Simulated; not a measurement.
# Si, a composed functional: a self-consistent calculation at fixed positions

Program: an electronic-structure code (development build), plane waves with its own PAW datasets. The system is an isolated atom, molecule or cluster in a periodic box.

## Input

Lengths are in Å, energies in eV and positions fractional. Keys for the starting density, mixing and convergence are left out.

```yaml
crystal:
  lattice:
    - [10.665255, 0.0, 0.0]
    - [0.0, 9.488102, 0.0]
    - [0.0, 0.0, 8.893515]
  atoms:
    - { symbol: Si, position: [0.427357, 0.654508, 0.188588] }
kpoints:
  mp_grid: { grid: [1, 1, 1], shift: [0.0, 0.0, 0.0] }
magnetization:
  spin_polarized: false
scf:
  occupations: { method: fermi_dirac }
  lower_state_search: "off"
hamiltonian:
  pseudopotentials: { kind: paw }
  xc: { exchange: r2scan, correlation: pbe }
basis:
  ecutwfc: 500
```

## Result

- Free energy: -633.1986 eV per cell, -633.1986 eV per atom (its zero depends on the PAW datasets)
- Energy extrapolated to zero smearing: -633.0077 eV per cell
- Valence electrons: 4
- k-points at the start of the run: 1
- Spin: not polarised

Electrons near each atom are the smooth valence density's integral over a sphere (radii in Å: Si 1.40). The spheres may overlap, only waves up to 11 Å⁻¹ are summed, and the values aren't ionic charges.

| Atom | Electrons |
|---|---|
| Si 1 | 2.53 |

Long-wave Fourier components of the smooth valence density, as its integral over the cell times exp(-iG·r), in electrons:

| h k l | d, Å | Re | Im |
|---|---|---|---|
| 1 0 0 | 10.665 | -3.19 | -1.57 |
| 0 1 0 | 9.488 | -1.95 | 2.85 |
| 0 0 1 | 8.893 | 1.27 | -3.14 |
| 1 1 0 | 7.089 | 2.68 | -1.51 |
| 1 -1 0 | 7.089 | 0.44 | 3.04 |
| 1 0 1 | 6.830 | -2.25 | 2.01 |
| 1 0 -1 | 6.830 | 0.21 | -3.01 |
| 0 1 1 | 6.489 | 1.62 | 2.44 |
| 0 1 -1 | 6.489 | -2.86 | -0.62 |
| 1 1 1 | 5.543 | -0.34 | -2.59 |
| 1 1 -1 | 5.543 | 2.05 | 1.62 |
| 1 -1 1 | 5.543 | 2.54 | 0.63 |
| 1 -1 -1 | 5.543 | -2.25 | 1.32 |
| 2 0 0 | 5.333 | 1.54 | 1.99 |

This state isn't known to be the ground state.
